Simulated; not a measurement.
# CuMn3, PBE: a self-consistent calculation at fixed positions

Program: an electronic-structure code (development build), plane waves with its own PAW datasets. The cell is a known structure type with other elements put in, at an estimated volume. It was generated, and needn't be a real material.

## Input

Lengths are in Å, energies in eV and positions fractional. Keys for the starting density, mixing and convergence are left out.

```yaml
crystal:
  lattice:
    - [3.80488612, 0.0, 0.0]
    - [0.0, 3.80488612, 0.0]
    - [0.0, 0.0, 3.80488612]
  symmetry: { detect: false, time_reversal: true }
  atoms:
    - { symbol: Cu, position: [0.0, 0.0, 0.0], spin: 1.0 }
    - { symbol: Mn, position: [0.0, 0.5, 0.5], spin: 4.5 }
    - { symbol: Mn, position: [0.5, 0.0, 0.5], spin: 4.5 }
    - { symbol: Mn, position: [0.5, 0.5, 0.0], spin: 4.5 }
kpoints:
  mp_grid: { grid: [5, 5, 5], shift: [0.0, 0.0, 0.0] }
magnetization:
  spin_polarized: true
scf:
  occupations: { method: fermi_dirac, width: 0.0713 }
  lower_state_search: standard
hamiltonian:
  pseudopotentials: { kind: paw }
  xc: pbe
basis:
  ecutwfc: 420
```

## Result

- Free energy: -18320.8594 eV per cell, -4580.2149 eV per atom (its zero depends on the PAW datasets)
- Energy extrapolated to zero smearing: -18320.8259 eV per cell
- Valence electrons: 64
- k-points at the start of the run: 63
- Spin: collinear
- Total spin moment of the cell: about 1.9 μB

Electrons near each atom are the smooth valence density's integral over a sphere (radii in Å: Cu 1.40, Mn 1.40). The spheres may overlap, only waves up to 11 Å⁻¹ are summed, and the values aren't ionic charges. The spin moments are the program's own, from other spheres that don't overlap.

| Atom | Electrons | Spin moment, μB |
|---|---|---|
| Cu 1 | 18.72 | -0.03 |
| Mn 2 | 14.49 | 2.71 |
| Mn 3 | 14.49 | 2.71 |
| Mn 4 | 14.42 | -3.46 |

Long-wave Fourier components of the smooth valence density, as its integral over the cell times exp(-iG·r), in electrons:

| h k l | d, Å | Re | Im |
|---|---|---|---|
| 0 0 1 | 3.805 | 4.07 | 0.00 |
| 0 1 0 | 3.805 | 4.23 | 0.00 |
| 1 0 0 | 3.805 | 4.23 | 0.00 |
| 0 1 1 | 2.691 | 4.17 | 0.00 |
| 0 1 -1 | 2.691 | 4.17 | 0.00 |
| 1 0 1 | 2.691 | 4.17 | 0.00 |
| 1 0 -1 | 2.691 | 4.17 | 0.00 |
| 1 1 0 | 2.691 | 4.16 | 0.00 |
| 1 -1 0 | 2.691 | 4.16 | 0.00 |
| 1 1 1 | 2.197 | 36.6 | 0.00 |
| 1 1 -1 | 2.197 | 36.6 | 0.00 |
| 1 -1 1 | 2.197 | 36.6 | 0.00 |
| 1 -1 -1 | 2.197 | 36.6 | 0.00 |
| 0 0 2 | 1.902 | 32.2 | 0.00 |

This state isn't known to be the ground state.
